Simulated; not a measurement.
# PLiS4Zn, PBE: a self-consistent calculation at fixed positions

Program: an electronic-structure code (development build), plane waves with its own PAW datasets. The cell matches entry 1531663 of the Crystallography Open Database, at 0.971 times its volume per atom.

## Input

Lengths are in Å, energies in eV and positions fractional. Keys for the starting density, mixing and convergence are left out.

```yaml
crystal:
  lattice:
    - [0.0, 5.682098, 0.0]
    - [5.682098, 0.0, 0.0]
    - [2.841049, 2.841049, -4.413578]
  atoms:
    - { symbol: P, position: [0.75, 0.25, 0.5] }
    - { symbol: Li, position: [0.5, 0.5, 0.0] }
    - { symbol: S, position: [0.412, 0.9223, 0.7304] }
    - { symbol: S, position: [0.0777, 0.1424, 0.2696] }
    - { symbol: S, position: [0.8576, 0.3473, 0.7304] }
    - { symbol: S, position: [0.6527, 0.588, 0.2696] }
    - { symbol: Zn, position: [0.0, 0.0, 0.0] }
kpoints:
  mp_grid: { grid: [4, 4, 4], shift: [0.0, 0.0, 0.5] }
magnetization:
  spin_polarized: false
scf:
  occupations: { method: fermi_dirac }
  lower_state_search: "off"
hamiltonian:
  pseudopotentials: { kind: paw }
  xc: pbe
basis:
  ecutwfc: 420
```

## Result

- Free energy: -7892.2071 eV per cell, -1127.4582 eV per atom (its zero depends on the PAW datasets)
- Energy extrapolated to zero smearing: -7892.2071 eV per cell
- Valence electrons: 44
- k-points at the start of the run: 12
- Spin: not polarised

Electrons near each atom are the smooth valence density's integral over a sphere (radii in Å: P 1.39, Li 1.40, S 1.32, Zn 1.40). The spheres may overlap, only waves up to 11 Å⁻¹ are summed, and the values aren't ionic charges.

| Atom | Electrons |
|---|---|
| P 1 | 5.73 |
| Li 2 | 2.95 |
| S 3 | 5.54 |
| S 4 | 5.54 |
| S 5 | 5.54 |
| S 6 | 5.54 |
| Zn 7 | 11.50 |

Long-wave Fourier components of the smooth valence density, as its integral over the cell times exp(-iG·r), in electrons:

| h k l | d, Å | Re | Im |
|---|---|---|---|
| 0 1 0 | 4.778 | 8.16 | -5.76 |
| 0 1 1 | 4.778 | 8.16 | 5.76 |
| 1 0 0 | 4.778 | 8.16 | 5.76 |
| 1 0 1 | 4.778 | 8.16 | -5.76 |
| 0 0 1 | 4.414 | 7.08 | 0.00 |
| 1 1 1 | 4.018 | 8.48 | 0.00 |
| 1 -1 0 | 4.018 | 8.48 | 0.00 |
| 1 1 0 | 2.971 | 11.8 | -9.84 |
| 1 1 2 | 2.971 | 11.8 | 9.84 |
| 1 -1 1 | 2.971 | 11.8 | -9.84 |
| 1 -1 -1 | 2.971 | 11.8 | 9.84 |
| 0 2 1 | 2.841 | 2.69 | 0.00 |
| 2 0 1 | 2.841 | 2.69 | 0.00 |
| 0 1 2 | 2.613 | 5.79 | -0.06 |

This state isn't known to be the ground state.
